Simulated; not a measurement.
# Se6Al4, r2SCAN: a self-consistent calculation at fixed positions

Program: an electronic-structure code (development build), plane waves with its own PAW datasets. The cell is strained, with displaced atoms. It was generated, and needn't be a real material.

## Input

Lengths are in Å, energies in eV and positions fractional. Keys for the starting density, mixing and convergence are left out.

```yaml
crystal:
  lattice:
    - [0.000267, 6.68513, 0.001215]
    - [5.799717, -3.342333, -0.000755]
    - [3.755185, -0.000981, -6.228124]
  atoms:
    - { symbol: Se, position: [0.749355, 0.301466, 0.033474] }
    - { symbol: Se, position: [0.59672, 0.336412, 0.516563] }
    - { symbol: Se, position: [0.090868, 0.010665, 0.002244] }
    - { symbol: Se, position: [0.90822, 0.01472, 0.512967] }
    - { symbol: Se, position: [0.389578, 0.655839, 0.00889] }
    - { symbol: Se, position: [0.267398, 0.651941, 0.485538] }
    - { symbol: Al, position: [0.421827, 0.043695, 0.902262] }
    - { symbol: Al, position: [0.618008, 0.113663, 0.364364] }
    - { symbol: Al, position: [0.130011, 0.466951, 0.866729] }
    - { symbol: Al, position: [0.274223, 0.386097, 0.401812] }
kpoints:
  mp_grid: { grid: [3, 4, 3], shift: [0.5, 0.5, 0.0] }
magnetization:
  spin_polarized: false
scf:
  occupations: { method: fermi_dirac, width: 0.1085 }
  lower_state_search: "off"
hamiltonian:
  pseudopotentials: { kind: paw }
  xc: r2scan
basis:
  ecutwfc: 500
```

## Result

- Free energy: -35037.3658 eV per cell, -3503.7366 eV per atom (its zero depends on the PAW datasets)
- Energy extrapolated to zero smearing: -35037.3657 eV per cell
- Valence electrons: 108
- k-points at the start of the run: 18
- Spin: not polarised

Electrons near each atom are the smooth valence density's integral over a sphere (radii in Å: Se 1.40, Al 1.40). The spheres may overlap, only waves up to 11 Å⁻¹ are summed, and the values aren't ionic charges.

| Atom | Electrons |
|---|---|
| Se 1 | 15.45 |
| Se 2 | 15.28 |
| Se 3 | 15.17 |
| Se 4 | 15.22 |
| Se 5 | 15.43 |
| Se 6 | 15.35 |
| Al 7 | 2.49 |
| Al 8 | 2.61 |
| Al 9 | 2.42 |
| Al 10 | 2.60 |

Long-wave Fourier components of the smooth valence density, as the integral over the cell of the density times exp(-iG·r), in electrons:

| h k l | d, Å | Re | Im |
|---|---|---|---|
| 0 0 1 | 6.228 | -0.15 | -2.71 |
| 1 0 0 | 5.547 | -1.85 | -3.37 |
| 1 -1 0 | 5.545 | -5.04 | 8.16 |
| 0 1 1 | 5.511 | 2.95 | 2.35 |
| 0 1 0 | 4.967 | 0.63 | -7.06 |
| 1 -1 -1 | 4.904 | -4.51 | -5.97 |
| 1 0 1 | 4.902 | 3.35 | -4.14 |
| 1 0 -1 | 3.652 | 1.85 | -5.10 |
| 1 -1 1 | 3.651 | -0.97 | 1.92 |
| 0 1 2 | 3.606 | -5.65 | -2.98 |
| 1 1 1 | 3.347 | -1.07 | -33.1 |
| 1 -2 -1 | 3.346 | 1.34 | -35.5 |
| 2 -1 0 | 3.343 | 38.6 | -1.24 |
| 0 1 -1 | 3.167 | 2.82 | -1.69 |

This state isn't known to be the ground state.
